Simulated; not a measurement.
# CH4, r2SCAN: a self-consistent calculation at fixed positions

Program: an electronic-structure code (development build), plane waves with its own PAW datasets. The system is an isolated atom, molecule or cluster in a periodic box.

## Input

Lengths are in Å, energies in eV and positions fractional. Keys for the starting density, mixing and convergence are left out.

```yaml
crystal:
  lattice:
    - [13.398119, 0.0, 0.0]
    - [0.0, 13.317276, 0.0]
    - [0.0, 0.0, 13.404205]
  atoms:
    - { symbol: C, position: [0.489765158, 0.48166788, 0.486037564] }
    - { symbol: H, position: [0.435407167, 0.438050316, 0.435209468] }
    - { symbol: H, position: [0.497998433, 0.443169092, 0.564790532] }
    - { symbol: H, position: [0.473210222, 0.561949684, 0.49489173] }
    - { symbol: H, position: [0.564592833, 0.4720248, 0.456592266] }
kpoints:
  mp_grid: { grid: [1, 1, 1], shift: [0.0, 0.0, 0.0] }
magnetization:
  spin_polarized: false
scf:
  occupations: { method: gaussian, width: 0.1117 }
  lower_state_search: "off"
hamiltonian:
  pseudopotentials: { kind: paw }
  xc: r2scan
basis:
  ecutwfc: 500
```

## Result

- Free energy: -316.4490 eV per cell, -63.2898 eV per atom (its zero depends on the PAW datasets)
- Energy extrapolated to zero smearing: -316.4490 eV per cell
- Valence electrons: 8
- k-points at the start of the run: 1
- Spin: not polarised

Electrons near each atom are the smooth valence density's integral over a sphere (radii in Å: C 1.06, H 0.66). The spheres may overlap, only waves up to 11 Å⁻¹ are summed, and the values aren't ionic charges.

| Atom | Electrons |
|---|---|
| C 1 | 4.44 |
| H 2 | 0.80 |
| H 3 | 0.78 |
| H 4 | 0.86 |
| H 5 | 0.88 |

Long-wave Fourier components of the smooth valence density, as its integral over the cell times exp(-iG·r), in electrons:

| h k l | d, Å | Re | Im |
|---|---|---|---|
| 0 0 1 | 13.404 | -7.60 | -0.63 |
| 1 0 0 | 13.398 | -7.63 | -0.43 |
| 0 1 0 | 13.317 | -7.56 | -0.96 |
| 1 0 1 | 9.476 | 7.19 | 0.98 |
| 1 0 -1 | 9.476 | 7.31 | -0.17 |
| 0 1 1 | 9.447 | 7.11 | 1.48 |
| 0 1 -1 | 9.447 | 7.26 | 0.27 |
| 1 1 0 | 9.445 | 7.16 | 1.29 |
| 1 -1 0 | 9.445 | 7.26 | -0.51 |
| 1 1 1 | 7.721 | -6.70 | -1.70 |
| 1 1 -1 | 7.721 | -6.93 | -0.67 |
| 1 -1 1 | 7.721 | -6.91 | -0.12 |
| 1 -1 -1 | 7.721 | -6.89 | 1.04 |
| 0 0 2 | 6.702 | 6.51 | 1.15 |

This state isn't known to be the ground state.
